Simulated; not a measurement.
# O3MnLa, HSE06: a self-consistent calculation at fixed positions

Program: an electronic-structure code (development build), plane waves with its own PAW datasets. The cell is a known structure type with other elements put in, at an estimated volume. It was generated, and needn't be a real material.

## Input

Lengths are in Å, energies in eV and positions fractional. Keys for the starting density, mixing and convergence are left out.

```yaml
crystal:
  lattice:
    - [3.957057, 0.0, 0.0]
    - [0.0, 3.957057, 0.0]
    - [0.0, 0.0, 3.957057]
  symmetry: { detect: false, time_reversal: true }
  atoms:
    - { symbol: O, position: [0.5, 0.5, 0.0] }
    - { symbol: O, position: [0.0, 0.5, 0.5] }
    - { symbol: O, position: [0.5, 0.0, 0.5] }
    - { symbol: Mn, position: [0.5, 0.5, 0.5], spin: 4.5 }
    - { symbol: La, position: [0.0, 0.0, 0.0] }
kpoints:
  mp_grid: { grid: [3, 3, 3], shift: [0, 0, 0] }
magnetization:
  spin_polarized: true
scf:
  occupations: { method: gaussian, width: 0.0348 }
hamiltonian:
  pseudopotentials: { kind: paw }
  xc: hse06
basis:
  ecutwfc: 420
```

## Result

- Free energy: -11860.1541 eV per cell, -2372.0308 eV per atom (its zero depends on the PAW datasets)
- Energy extrapolated to zero smearing: -11860.1534 eV per cell
- Valence electrons: 44
- k-points at the start of the run: 14
- Spin: collinear
- Total spin moment of the cell: about 4.0 μB

Electrons near each atom are the smooth valence density's integral over a sphere (radii in Å: O 0.95, Mn 1.40, La 1.40). The spheres may overlap, only waves up to 11 Å⁻¹ are summed, and the values aren't ionic charges. The spin moments are the program's own, from other spheres that don't overlap.

| Atom | Electrons | Spin moment, μB |
|---|---|---|
| O 1 | 5.73 | -0.01 |
| O 2 | 5.73 | -0.01 |
| O 3 | 5.73 | -0.02 |
| Mn 4 | 15.19 | 3.52 |
| La 5 | 7.96 | 0.01 |

Long-wave Fourier components of the smooth valence density, as its integral over the cell times exp(-iG·r), in electrons:

| h k l | d, Å | Re | Im |
|---|---|---|---|
| 0 0 1 | 3.957 | -11.2 | 0.00 |
| 0 1 0 | 3.957 | -11.2 | 0.00 |
| 1 0 0 | 3.957 | -11.2 | 0.00 |
| 0 1 1 | 2.798 | 8.96 | 0.00 |
| 0 1 -1 | 2.798 | 8.96 | 0.00 |
| 1 0 1 | 2.798 | 8.96 | 0.00 |
| 1 0 -1 | 2.798 | 8.96 | 0.00 |
| 1 1 0 | 2.798 | 8.96 | 0.00 |
| 1 -1 0 | 2.798 | 8.96 | 0.00 |
| 1 1 1 | 2.285 | 4.52 | 0.00 |
| 1 1 -1 | 2.285 | 4.52 | 0.00 |
| 1 -1 1 | 2.285 | 4.52 | 0.00 |
| 1 -1 -1 | 2.285 | 4.52 | 0.00 |
| 0 0 2 | 1.978 | 17.7 | 0.00 |

This state isn't known to be the ground state.
